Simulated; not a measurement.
# Ag, a composed functional: a self-consistent calculation at fixed positions

Program: an electronic-structure code (development build), plane waves with its own PAW datasets. The cell matches entry 9013053 of the Crystallography Open Database, at 1.044 times its volume per atom.

## Input

Lengths are in Å, energies in eV and positions fractional. Keys for the starting density, mixing and convergence are left out.

```yaml
crystal:
  lattice:
    - [0.0, 2.11641762, 2.11641762]
    - [2.11641762, 0.0, 2.11641762]
    - [2.11641762, 2.11641762, 0.0]
  atoms:
    - { symbol: Ag, position: [0.0, 0.0, 0.0] }
kpoints:
  mp_grid: { grid: [7, 7, 7], shift: [0.0, 0.0, 0.0] }
magnetization:
  spin_polarized: false
scf:
  occupations: { method: fermi_dirac }
  lower_state_search: "off"
hamiltonian:
  pseudopotentials: { kind: paw }
  xc:
    exchange: { pbe: { weight: 1.0, kappa: 1.234, mu: 0.1441 } }
    correlation: pbesol
basis:
  ecutwfc: 420
```

## Result

- Free energy: -7541.8681 eV per cell, -7541.8681 eV per atom (its zero depends on the PAW datasets)
- Energy extrapolated to zero smearing: -7541.8661 eV per cell
- Valence electrons: 19
- k-points at the start of the run: 20
- Spin: not polarised

Electrons near each atom are the smooth valence density's integral over a sphere (radii in Å: Ag 1.40). The spheres may overlap, only waves up to 11 Å⁻¹ are summed, and the values aren't ionic charges.

| Atom | Electrons |
|---|---|
| Ag 1 | 17.98 |

Long-wave Fourier components of the smooth valence density, as its integral over the cell times exp(-iG·r), in electrons:

| h k l | d, Å | Re | Im |
|---|---|---|---|
| 0 0 1 | 2.444 | 10.6 | 0.00 |
| 0 1 0 | 2.444 | 10.6 | 0.00 |
| 1 0 0 | 2.444 | 10.6 | 0.00 |
| 1 1 1 | 2.444 | 10.6 | 0.00 |
| 0 1 1 | 2.116 | 9.01 | 0.00 |
| 1 0 1 | 2.116 | 9.01 | 0.00 |
| 1 1 0 | 2.116 | 9.01 | 0.00 |
| 0 1 -1 | 1.496 | 5.03 | 0.00 |
| 1 0 -1 | 1.496 | 5.03 | 0.00 |
| 1 1 2 | 1.496 | 5.03 | 0.00 |
| 1 2 1 | 1.496 | 5.03 | 0.00 |
| 1 -1 0 | 1.496 | 5.03 | 0.00 |
| 2 1 1 | 1.496 | 5.03 | 0.00 |
| 0 1 2 | 1.276 | 3.30 | 0.00 |

This state isn't known to be the ground state.
